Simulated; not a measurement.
# SrSbO6, a composed functional: a self-consistent calculation at fixed positions

Program: an electronic-structure code (development build), plane waves with its own PAW datasets. The cell is a crystal's, with a point defect. It was generated, and needn't be a real material.

## Input

Lengths are in Å, energies in eV and positions fractional. Keys for the starting density, mixing and convergence are left out.

```yaml
crystal:
  lattice:
    - [2.656672, 4.610516, 0.00015]
    - [-2.658353, 4.611487, 0.002375]
    - [-0.002264, 0.001483, 5.40894]
  atoms:
    - { symbol: Sr, position: [0.9761, 0.001839, 0.979338] }
    - { symbol: Sb, position: [0.644714, 0.648533, 0.489983] }
    - { symbol: O, position: [0.372539, 0.617343, 0.290652] }
    - { symbol: O, position: [0.017493, 0.365909, 0.320713] }
    - { symbol: O, position: [0.632446, 0.988992, 0.300576] }
    - { symbol: O, position: [0.998536, 0.622527, 0.690821] }
    - { symbol: O, position: [0.642901, 0.363741, 0.696998] }
    - { symbol: O, position: [0.385056, 0.976664, 0.709592] }
kpoints:
  mp_grid: { grid: [4, 4, 4], shift: [0.0, 0.0, 0.5] }
magnetization:
  spin_polarized: false
scf:
  occupations: { method: methfessel_paxton, width: 0.0326 }
  lower_state_search: "off"
hamiltonian:
  pseudopotentials: { kind: paw }
  xc: { exchange: { b88: 0.51, slater: 0.49 }, correlation: pbesol }
basis:
  ecutwfc: 420
```

## Result

- Free energy: -13235.5085 eV per cell, -1654.4386 eV per atom (its zero depends on the PAW datasets)
- Energy extrapolated to zero smearing: -13235.5084 eV per cell
- Valence electrons: 61
- k-points at the start of the run: 32
- Spin: not polarised

Electrons near each atom are the smooth valence density's integral over a sphere (radii in Å: Sr 1.40, Sb 1.40, O 0.95). The spheres may overlap, only waves up to 11 Å⁻¹ are summed, and the values aren't ionic charges.

| Atom | Electrons |
|---|---|
| Sr 1 | 8.01 |
| Sb 2 | 14.10 |
| O 3 | 5.50 |
| O 4 | 5.36 |
| O 5 | 5.37 |
| O 6 | 5.33 |
| O 7 | 5.52 |
| O 8 | 5.42 |

Long-wave Fourier components of the smooth valence density, as its integral over the cell times exp(-iG·r), in electrons:

| h k l | d, Å | Re | Im |
|---|---|---|---|
| 0 0 1 | 5.409 | -15.4 | 0.35 |
| 1 1 0 | 4.611 | -0.73 | -10.1 |
| 0 1 0 | 4.606 | -4.20 | 9.38 |
| 1 0 0 | 4.604 | -4.35 | 10.1 |
| 1 1 1 | 3.510 | 10.4 | 11.2 |
| 0 1 1 | 3.508 | 13.5 | -6.21 |
| 1 1 -1 | 3.508 | 9.24 | 9.13 |
| 1 0 -1 | 3.507 | 11.9 | -8.57 |
| 1 0 1 | 3.505 | 10.6 | -6.15 |
| 0 1 -1 | 3.505 | 12.6 | -8.74 |
| 0 0 2 | 2.704 | -7.24 | 2.36 |
| 1 2 0 | 2.661 | 0.46 | 2.09 |
| 2 1 0 | 2.661 | -0.08 | 4.73 |
| 1 -1 0 | 2.658 | 0.36 | 2.26 |

This state isn't known to be the ground state.
